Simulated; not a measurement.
# SnB2O6Al, r2SCAN: a self-consistent calculation at fixed positions

Program: an electronic-structure code (development build), plane waves with its own PAW datasets. The cell is a known structure type with other elements put in, then strained and with its atoms displaced. It was generated, and needn't be a real material.

## Input

Lengths are in Å, energies in eV and positions fractional. Keys for the starting density, mixing and convergence are left out.

```yaml
crystal:
  lattice:
    - [2.309798, 4.124116, 0.058748]
    - [-2.249977, 4.089579, 0.076937]
    - [-2.289149, 1.434503, 5.005692]
  atoms:
    - { symbol: Sn, position: [0.478136, 0.013654, 0.515042] }
    - { symbol: B, position: [0.252601, 0.460351, 0.824977] }
    - { symbol: B, position: [0.746252, 0.52391, 0.187908] }
    - { symbol: O, position: [0.513654, 0.269996, 0.723549] }
    - { symbol: O, position: [0.225199, 0.794949, 0.736823] }
    - { symbol: O, position: [0.992747, 0.492202, 0.742696] }
    - { symbol: O, position: [0.467573, 0.74986, 0.280545] }
    - { symbol: O, position: [0.743382, 0.232366, 0.255547] }
    - { symbol: O, position: [0.04285, 0.483974, 0.280341] }
    - { symbol: Al, position: [0.012634, 0.983922, 0.033955] }
kpoints:
  mp_grid: { grid: [5, 5, 4], shift: [0.5, 0.5, 0.0] }
magnetization:
  spin_polarized: false
scf:
  occupations: { method: gaussian, width: 0.1114 }
  lower_state_search: "off"
hamiltonian:
  pseudopotentials: { kind: paw }
  xc: r2scan
basis:
  ecutwfc: 500
```

## Result

- Free energy: -10305.1359 eV per cell, -1030.5136 eV per atom (its zero depends on the PAW datasets)
- Energy extrapolated to zero smearing: -10305.1299 eV per cell
- Valence electrons: 59
- k-points at the start of the run: 51
- Spin: not polarised

Electrons near each atom are the smooth valence density's integral over a sphere (radii in Å: Sn 1.40, B 1.15, O 0.95, Al 1.40). The spheres may overlap, only waves up to 11 Å⁻¹ are summed, and the values aren't ionic charges.

| Atom | Electrons |
|---|---|
| Sn 1 | 12.63 |
| B 2 | 6.19 |
| B 3 | 5.62 |
| O 4 | 5.93 |
| O 5 | 5.98 |
| O 6 | 6.05 |
| O 7 | 5.88 |
| O 8 | 6.06 |
| O 9 | 5.99 |
| Al 10 | 2.18 |

Long-wave Fourier components of the smooth valence density, as its integral over the cell times exp(-iG·r), in electrons:

| h k l | d, Å | Re | Im |
|---|---|---|---|
| 0 0 1 | 4.972 | -11.7 | 0.84 |
| 1 1 0 | 3.924 | -7.21 | -0.04 |
| 1 0 0 | 3.883 | -8.23 | -3.04 |
| 0 1 1 | 3.850 | -8.31 | 1.47 |
| 1 1 1 | 3.648 | 0.24 | -0.71 |
| 1 0 -1 | 3.520 | 0.48 | 1.50 |
| 0 1 0 | 3.465 | -1.68 | -1.67 |
| 0 1 2 | 2.747 | 14.1 | -2.45 |
| 1 0 1 | 2.744 | 15.8 | 1.66 |
| 1 1 -1 | 2.716 | 15.2 | 1.35 |
| 0 0 2 | 2.486 | -17.2 | -0.33 |
| 1 1 2 | 2.452 | -7.12 | -1.00 |
| 1 0 -2 | 2.384 | -7.86 | -1.81 |
| 2 1 0 | 2.362 | -2.42 | 2.18 |

This state isn't known to be the ground state.
